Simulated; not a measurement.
# Sr2NBr, PBE: a self-consistent calculation at fixed positions

Program: an electronic-structure code (development build), plane waves with its own PAW datasets. The cell is strained, with displaced atoms. It was generated, and needn't be a real material.

## Input

Lengths are in Å, energies in eV and positions fractional. Keys for the starting density, mixing and convergence are left out.

```yaml
crystal:
  lattice:
    - [3.810141, 0.002438, -0.00623]
    - [-1.902959, 3.29548, -0.004338]
    - [-0.01294, -2.213728, 7.058883]
  atoms:
    - { symbol: Sr, position: [0.284173, 0.513984, 0.677854] }
    - { symbol: Sr, position: [0.793553, 0.535229, 0.327203] }
    - { symbol: "N", position: [0.461276, 0.041073, 0.497527] }
    - { symbol: Br, position: [0.997295, 0.932415, 0.016372] }
kpoints:
  mp_grid: { grid: [6, 6, 3], shift: [0.0, 0.5, 0.5] }
magnetization:
  spin_polarized: false
scf:
  occupations: { method: fermi_dirac }
  lower_state_search: "off"
hamiltonian:
  pseudopotentials: { kind: paw }
  xc: pbe
basis:
  ecutwfc: 420
```

## Result

- Free energy: -10260.0781 eV per cell, -2565.0195 eV per atom (its zero depends on the PAW datasets)
- Energy extrapolated to zero smearing: -10260.0781 eV per cell
- Valence electrons: 32
- k-points at the start of the run: 54
- Spin: not polarised

Electrons near each atom are the smooth valence density's integral over a sphere (radii in Å: Sr 1.40, N 1.02, Br 1.40). The spheres may overlap, only waves up to 11 Å⁻¹ are summed, and the values aren't ionic charges.

| Atom | Electrons |
|---|---|
| Sr 1 | 8.24 |
| Sr 2 | 8.29 |
| N 3 | 4.81 |
| Br 4 | 6.18 |

Long-wave Fourier components of the smooth valence density, as the integral over the cell of the density times exp(-iG·r), in electrons:

| h k l | d, Å | Re | Im |
|---|---|---|---|
| 0 0 1 | 7.054 | -6.54 | -0.59 |
| 0 0 2 | 3.527 | 1.20 | -0.44 |
| 0 1 -1 | 3.260 | 3.12 | 2.19 |
| 1 0 0 | 3.259 | -0.16 | -0.97 |
| 1 -1 0 | 3.258 | 0.01 | -3.30 |
| 1 0 -1 | 3.155 | -1.96 | 3.27 |
| 1 -1 1 | 3.147 | -2.93 | 1.25 |
| 0 1 0 | 3.143 | -3.27 | 1.88 |
| 0 1 -2 | 2.804 | 10.8 | -0.18 |
| 1 -1 -1 | 2.799 | 12.9 | 0.35 |
| 1 0 1 | 2.794 | 13.1 | -1.25 |
| 1 0 -2 | 2.609 | 5.06 | -1.44 |
| 1 -1 2 | 2.600 | 5.09 | -3.44 |
| 0 1 1 | 2.595 | 2.87 | 0.73 |

This state isn't known to be the ground state.
